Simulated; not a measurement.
# Ag2Hg2P2Se6, r2SCAN: a self-consistent calculation at fixed positions

Program: an electronic-structure code (development build), plane waves with its own PAW datasets. The cell is a known structure type with other elements put in, at an estimated volume. It was generated, and needn't be a real material.

## Input

Lengths are in Å, energies in eV and positions fractional. Keys for the starting density, mixing and convergence are left out.

```yaml
crystal:
  lattice:
    - [-7.992349, 0.0, 0.0]
    - [-1.459679, -5.832492, 3.107599]
    - [-1.459679, 5.832492, 3.107599]
  atoms:
    - { symbol: Ag, position: [0.75, 0.9779, 0.0221] }
    - { symbol: Ag, position: [0.25, 0.0221, 0.9779] }
    - { symbol: Hg, position: [0.2109, 0.7083, 0.3415] }
    - { symbol: Hg, position: [0.7109, 0.3415, 0.7083] }
    - { symbol: P, position: [0.7126, 0.6672, 0.3718] }
    - { symbol: P, position: [0.2126, 0.3718, 0.6672] }
    - { symbol: Se, position: [0.5786, 0.4229, 0.4407] }
    - { symbol: Se, position: [0.0786, 0.4407, 0.4229] }
    - { symbol: Se, position: [0.0172, 0.1856, 0.7538] }
    - { symbol: Se, position: [0.5172, 0.7538, 0.1856] }
    - { symbol: Se, position: [0.5631, 0.0225, 0.7669] }
    - { symbol: Se, position: [0.0631, 0.7669, 0.0225] }
kpoints:
  mp_grid: { grid: [3, 4, 4], shift: [0.5, 0.0, 0.0] }
magnetization:
  spin_polarized: false
scf:
  occupations: { method: fermi_dirac, width: 0.1289 }
  lower_state_search: "off"
hamiltonian:
  pseudopotentials: { kind: paw }
  xc: r2scan
basis:
  ecutwfc: 500
```

## Result

- Free energy: -77252.3017 eV per cell, -6437.6918 eV per atom (its zero depends on the PAW datasets)
- Energy extrapolated to zero smearing: -77252.3003 eV per cell
- Valence electrons: 184
- k-points at the start of the run: 17
- Spin: not polarised

Electrons near each atom are the smooth valence density's integral over a sphere (radii in Å: Ag 1.40, Hg 1.40, P 1.39, Se 1.40). The spheres may overlap, only waves up to 11 Å⁻¹ are summed, and the values aren't ionic charges.

| Atom | Electrons |
|---|---|
| Ag 1 | 18.02 |
| Ag 2 | 18.02 |
| Hg 3 | 18.61 |
| Hg 4 | 18.61 |
| P 5 | 4.41 |
| P 6 | 4.41 |
| Se 7 | 15.09 |
| Se 8 | 15.09 |
| Se 9 | 15.05 |
| Se 10 | 15.05 |
| Se 11 | 15.10 |
| Se 12 | 15.10 |

Long-wave Fourier components of the smooth valence density, as its integral over the cell times exp(-iG·r), in electrons:

| h k l | d, Å | Re | Im |
|---|---|---|---|
| 0 1 -1 | 5.832 | 8.48 | 0.00 |
| 0 0 1 | 5.485 | 10.7 | 4.16 |
| 0 1 0 | 5.485 | 10.7 | 4.16 |
| 1 0 1 | 5.469 | -17.8 | 4.12 |
| 1 1 0 | 5.469 | 17.8 | -4.12 |
| 1 1 -1 | 4.540 | -18.2 | 6.46 |
| 1 -1 1 | 4.540 | 18.2 | -6.46 |
| 1 0 -1 | 3.746 | 26.3 | -4.27 |
| 1 -1 0 | 3.746 | -26.3 | 4.27 |
| 2 0 1 | 3.731 | -13.3 | 15.4 |
| 2 1 0 | 3.731 | -13.3 | 15.4 |
| 2 0 0 | 3.617 | -3.80 | -58.0 |
| 0 1 -2 | 3.296 | 5.95 | 26.9 |
| 0 2 -1 | 3.296 | 5.95 | -26.9 |

This state isn't known to be the ground state.
